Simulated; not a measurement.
# O6SrHfNaW, PBEsol: a self-consistent calculation at fixed positions

Program: an electronic-structure code (development build), plane waves with its own PAW datasets. The cell is a stack of two films. It was generated, and needn't be a real material.

## Input

Lengths are in Å, energies in eV and positions fractional. Keys for the starting density, mixing and convergence are left out.

```yaml
crystal:
  lattice:
    - [3.937038, -0.036434, 0.031002]
    - [0.036434, -4.063611, 0.078827]
    - [0.064948, -0.165139, 8.284068]
  atoms:
    - { symbol: O, position: [0.698495, 0.707546, 0.148522] }
    - { symbol: O, position: [0.210814, 0.769561, 0.373538] }
    - { symbol: O, position: [0.218093, 0.267621, 0.146455] }
    - { symbol: Sr, position: [0.724579, 0.215294, 0.39258] }
    - { symbol: Hf, position: [0.191575, 0.718545, 0.137939] }
    - { symbol: Na, position: [0.614198, 0.146955, 0.881992] }
    - { symbol: W, position: [0.065419, 0.615523, 0.627039] }
    - { symbol: O, position: [0.139786, 0.652109, 0.842618] }
    - { symbol: O, position: [0.088654, 0.136051, 0.644336] }
    - { symbol: O, position: [0.575882, 0.573665, 0.655709] }
kpoints:
  mp_grid: { grid: [5, 5, 2], shift: [0.0, 0.0, 0.0] }
magnetization:
  spin_polarized: false
scf:
  occupations: { method: fermi_dirac }
hamiltonian:
  pseudopotentials: { kind: paw }
  xc: pbesol
basis:
  ecutwfc: 420
```

## Result

- Free energy: -34196.1976 eV per cell, -3419.6198 eV per atom (its zero depends on the PAW datasets)
- Energy extrapolated to zero smearing: -34196.1536 eV per cell
- Valence electrons: 95
- k-points at the start of the run: 26
- Spin: not polarised

Electrons near each atom are the smooth valence density's integral over a sphere (radii in Å: O 0.95, Sr 1.40, Hf 1.40, Na 1.40, W 1.40). The spheres may overlap, only waves up to 11 Å⁻¹ are summed, and the values aren't ionic charges.

| Atom | Electrons |
|---|---|
| O 1 | 5.81 |
| O 2 | 5.70 |
| O 3 | 5.81 |
| Sr 4 | 8.08 |
| Hf 5 | 25.01 |
| Na 6 | 8.20 |
| W 7 | 13.13 |
| O 8 | 5.70 |
| O 9 | 5.70 |
| O 10 | 5.73 |

Long-wave Fourier components of the smooth valence density, as its integral over the cell times exp(-iG·r), in electrons:

| h k l | d, Å | Re | Im |
|---|---|---|---|
| 0 0 1 | 8.279 | 5.70 | -8.53 |
| 0 0 2 | 4.139 | -9.95 | -26.2 |
| 0 1 0 | 4.061 | -10.8 | 21.8 |
| 1 0 0 | 3.936 | 12.8 | -21.0 |
| 0 1 1 | 3.704 | 13.5 | 6.11 |
| 0 1 -1 | 3.591 | -10.4 | 10.0 |
| 1 0 1 | 3.576 | -14.9 | -9.40 |
| 1 0 -1 | 3.534 | 7.30 | -7.70 |
| 0 1 2 | 2.957 | 25.0 | 8.34 |
| 1 0 2 | 2.874 | -22.1 | -8.55 |
| 1 1 0 | 2.852 | 16.5 | 17.3 |
| 0 1 -2 | 2.844 | -17.5 | -19.5 |
| 1 0 -2 | 2.831 | 17.7 | 18.6 |
| 1 -1 0 | 2.802 | -24.6 | -5.02 |

This state isn't known to be the ground state.
